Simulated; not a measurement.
# Rh8Y4, r2SCAN: a self-consistent calculation at fixed positions

Program: an electronic-structure code (development build), plane waves with its own PAW datasets. The cell is a slab in vacuum. It was generated, and needn't be a real material.

## Input

Lengths are in Å, energies in eV and positions fractional. Keys for the starting density, mixing and convergence are left out.

```yaml
crystal:
  lattice:
    - [5.467096, 0.0, 0.0]
    - [-2.748494, -4.741495, 0.0]
    - [0.0, 0.0, 24.46215118]
  atoms:
    - { symbol: Rh, position: [0.903025, 0.544607, 0.48016568] }
    - { symbol: Rh, position: [0.12784, 0.252071, 0.65252443] }
    - { symbol: Rh, position: [0.765004, 0.31718, 0.35825829] }
    - { symbol: Rh, position: [0.038966, 0.937506, 0.55089015] }
    - { symbol: Rh, position: [0.334188, 0.049717, 0.47003456] }
    - { symbol: Rh, position: [0.759411, 0.764789, 0.64693969] }
    - { symbol: Rh, position: [0.943698, 0.101828, 0.46180385] }
    - { symbol: Rh, position: [0.280394, 0.820429, 0.6374322] }
    - { symbol: "Y", position: [0.07666, 0.869042, 0.34747557] }
    - { symbol: "Y", position: [0.371576, 0.533467, 0.53112572] }
    - { symbol: "Y", position: [0.40387, 0.578746, 0.39881539] }
    - { symbol: "Y", position: [0.721956, 0.286935, 0.58723559] }
kpoints:
  mp_grid: { grid: [4, 4, 1], shift: [0.0, 0.0, 0.0] }
magnetization:
  spin_polarized: false
scf:
  occupations: { method: gaussian, width: 0.2127 }
  lower_state_search: "off"
hamiltonian:
  pseudopotentials: { kind: paw }
  xc: r2scan
efield:
  axis: 3
  dipole_correction: true
basis:
  ecutwfc: 500
```

## Result

- Free energy: -66759.4896 eV per cell, -5563.2908 eV per atom (its zero depends on the PAW datasets)
- Energy extrapolated to zero smearing: -66759.3544 eV per cell
- Valence electrons: 180
- k-points at the start of the run: 10
- Spin: not polarised

Electrons near each atom are the smooth valence density's integral over a sphere (radii in Å: Rh 1.40, Y 1.40). The spheres may overlap, only waves up to 11 Å⁻¹ are summed, and the values aren't ionic charges.

| Atom | Electrons |
|---|---|
| Rh 1 | 16.30 |
| Rh 2 | 16.10 |
| Rh 3 | 16.05 |
| Rh 4 | 16.41 |
| Rh 5 | 16.45 |
| Rh 6 | 16.16 |
| Rh 7 | 16.43 |
| Rh 8 | 16.10 |
| Y 9 | 8.82 |
| Y 10 | 8.90 |
| Y 11 | 8.79 |
| Y 12 | 8.90 |

Long-wave Fourier components of the smooth valence density, as its integral over the cell times exp(-iG·r), in electrons:

| h k l | d, Å | Re | Im |
|---|---|---|---|
| 0 0 1 | 24.462 | -142 | 15.5 |
| 0 0 2 | 12.231 | 57.0 | -17.1 |
| 0 0 3 | 8.154 | 13.7 | 2.59 |
| 0 0 4 | 6.115 | -28.4 | 17.4 |
| 0 0 5 | 4.892 | -4.75 | -28.4 |
| 1 -1 0 | 4.743 | 6.42 | -15.9 |
| 0 1 0 | 4.742 | 14.2 | -0.44 |
| 1 0 0 | 4.730 | 34.0 | -4.27 |
| 1 -1 1 | 4.656 | -14.5 | 30.7 |
| 1 -1 -1 | 4.656 | 4.12 | -1.24 |
| 0 1 1 | 4.655 | -25.2 | 9.61 |
| 0 1 -1 | 4.655 | 0.57 | -6.38 |
| 1 0 1 | 4.644 | -16.5 | 7.49 |
| 1 0 -1 | 4.644 | -38.6 | 1.33 |

This state isn't known to be the ground state.
